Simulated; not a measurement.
# Ir6Mo2, RPBE: a self-consistent calculation at fixed positions

Program: an electronic-structure code (development build), plane waves with its own PAW datasets. The cell matches entry 1523680 of the Crystallography Open Database, at 0.985 times its volume per atom.

## Input

Lengths are in Å, energies in eV and positions fractional. Keys for the starting density, mixing and convergence are left out.

```yaml
crystal:
  lattice:
    - [5.45992023, 0.0, 0.0]
    - [-2.72996012, 4.72842824, 0.0]
    - [0.0, 0.0, 4.36335889]
  atoms:
    - { symbol: Ir, position: [0.833, 0.666, 0.25] }
    - { symbol: Ir, position: [0.167, 0.833, 0.75] }
    - { symbol: Ir, position: [0.334, 0.167, 0.25] }
    - { symbol: Ir, position: [0.167, 0.334, 0.75] }
    - { symbol: Ir, position: [0.833, 0.167, 0.25] }
    - { symbol: Ir, position: [0.666, 0.833, 0.75] }
    - { symbol: Mo, position: [0.3333, 0.6667, 0.25] }
    - { symbol: Mo, position: [0.6666, 0.3333, 0.75] }
kpoints:
  mp_grid: { grid: [4, 4, 4], shift: [0.0, 0.0, 0.0] }
magnetization:
  spin_polarized: false
scf:
  occupations: { method: fermi_dirac }
hamiltonian:
  pseudopotentials: { kind: paw }
  xc: rpbe
basis:
  ecutwfc: 420
```

## Result

- Free energy: -81621.0363 eV per cell, -10202.6295 eV per atom (its zero depends on the PAW datasets)
- Energy extrapolated to zero smearing: -81620.9463 eV per cell
- Valence electrons: 130
- k-points at the start of the run: 21
- Spin: not polarised

Electrons near each atom are the smooth valence density's integral over a sphere (radii in Å: Ir 1.40, Mo 1.40). The spheres may overlap, only waves up to 11 Å⁻¹ are summed, and the values aren't ionic charges.

| Atom | Electrons |
|---|---|
| Ir 1 | 16.31 |
| Ir 2 | 16.31 |
| Ir 3 | 16.31 |
| Ir 4 | 16.31 |
| Ir 5 | 16.31 |
| Ir 6 | 16.31 |
| Mo 7 | 12.97 |
| Mo 8 | 12.97 |

Long-wave Fourier components of the smooth valence density, as its integral over the cell times exp(-iG·r), in electrons:

| h k l | d, Å | Re | Im |
|---|---|---|---|
| 1 0 0 | 4.728 | 2.51 | 0.00 |
| 1 -1 0 | 4.728 | 2.51 | 0.00 |
| 0 1 0 | 4.728 | 2.51 | 0.00 |
| 1 0 1 | 3.207 | 4.15 | 0.00 |
| 1 0 -1 | 3.207 | -4.15 | 0.00 |
| 1 -1 1 | 3.207 | -4.15 | 0.00 |
| 1 -1 -1 | 3.207 | 4.15 | 0.00 |
| 0 1 1 | 3.207 | -4.15 | 0.00 |
| 0 1 -1 | 3.207 | 4.15 | 0.00 |
| 2 -1 0 | 2.730 | -4.15 | 0.01 |
| 1 1 0 | 2.730 | -4.15 | 0.00 |
| 1 -2 0 | 2.730 | -4.15 | 0.00 |
| 2 0 0 | 2.364 | -28.0 | 0.00 |
| 2 -2 0 | 2.364 | -28.0 | 0.00 |

This state isn't known to be the ground state.
